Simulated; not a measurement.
# Cu2F4, PBE: a self-consistent calculation at fixed positions

Program: an electronic-structure code (development build), plane waves with its own PAW datasets. The cell is a known structure type with other elements put in, at an estimated volume. It was generated, and needn't be a real material.

## Input

Lengths are in Å, energies in eV and positions fractional. Keys for the starting density, mixing and convergence are left out.

```yaml
crystal:
  lattice:
    - [4.73947069, 0.0, 0.0]
    - [0.0, 4.73947069, 0.0]
    - [0.0, 0.0, 3.11549901]
  atoms:
    - { symbol: Cu, position: [0.0, 0.0, 0.0], spin: 1.0 }
    - { symbol: Cu, position: [0.5, 0.5, 0.5], spin: 1.0 }
    - { symbol: F, position: [0.304, 0.304, 0.0] }
    - { symbol: F, position: [0.696, 0.696, 0.0] }
    - { symbol: F, position: [0.804, 0.196, 0.5] }
    - { symbol: F, position: [0.196, 0.804, 0.5] }
kpoints:
  mp_grid: { grid: [4, 4, 6], shift: [0.5, 0.5, 0.0] }
magnetization:
  spin_polarized: true
scf:
  occupations: { method: fermi_dirac, width: 0.0495 }
hamiltonian:
  pseudopotentials: { kind: paw }
  xc: pbe
basis:
  ecutwfc: 420
```

## Result

- Free energy: -16481.6879 eV per cell, -2746.9480 eV per atom (its zero depends on the PAW datasets)
- Energy extrapolated to zero smearing: -16481.6794 eV per cell
- Valence electrons: 66
- k-points at the start of the run: 12
- Spin: collinear
- Total spin moment of the cell: about 2.0 μB

Electrons near each atom are the smooth valence density's integral over a sphere (radii in Å: Cu 1.40, F 0.96). The spheres may overlap, only waves up to 11 Å⁻¹ are summed, and the values aren't ionic charges. The spin moments are the program's own, from other spheres that don't overlap.

| Atom | Electrons | Spin moment, μB |
|---|---|---|
| Cu 1 | 18.63 | 0.74 |
| Cu 2 | 18.63 | 0.74 |
| F 3 | 6.71 | 0.13 |
| F 4 | 6.71 | 0.13 |
| F 5 | 6.71 | 0.13 |
| F 6 | 6.71 | 0.13 |

Long-wave Fourier components of the smooth valence density, as its integral over the cell times exp(-iG·r), in electrons:

| h k l | d, Å | Re | Im |
|---|---|---|---|
| 1 1 0 | 3.351 | 32.5 | 0.00 |
| 1 -1 0 | 3.351 | 32.5 | 0.00 |
| 0 1 1 | 2.603 | 20.3 | 0.00 |
| 0 1 -1 | 2.603 | 20.3 | 0.00 |
| 1 0 1 | 2.603 | 20.3 | 0.00 |
| 1 0 -1 | 2.603 | 20.3 | 0.00 |
| 0 2 0 | 2.370 | 11.1 | 0.00 |
| 2 0 0 | 2.370 | 11.1 | 0.00 |
| 1 1 1 | 2.282 | -16.1 | 0.00 |
| 1 1 -1 | 2.282 | -16.1 | 0.00 |
| 1 -1 1 | 2.282 | 16.1 | 0.00 |
| 1 -1 -1 | 2.282 | 16.1 | 0.00 |
| 1 2 0 | 2.120 | 10.0 | 0.00 |
| 1 -2 0 | 2.120 | -10.0 | 0.00 |

This state isn't known to be the ground state.
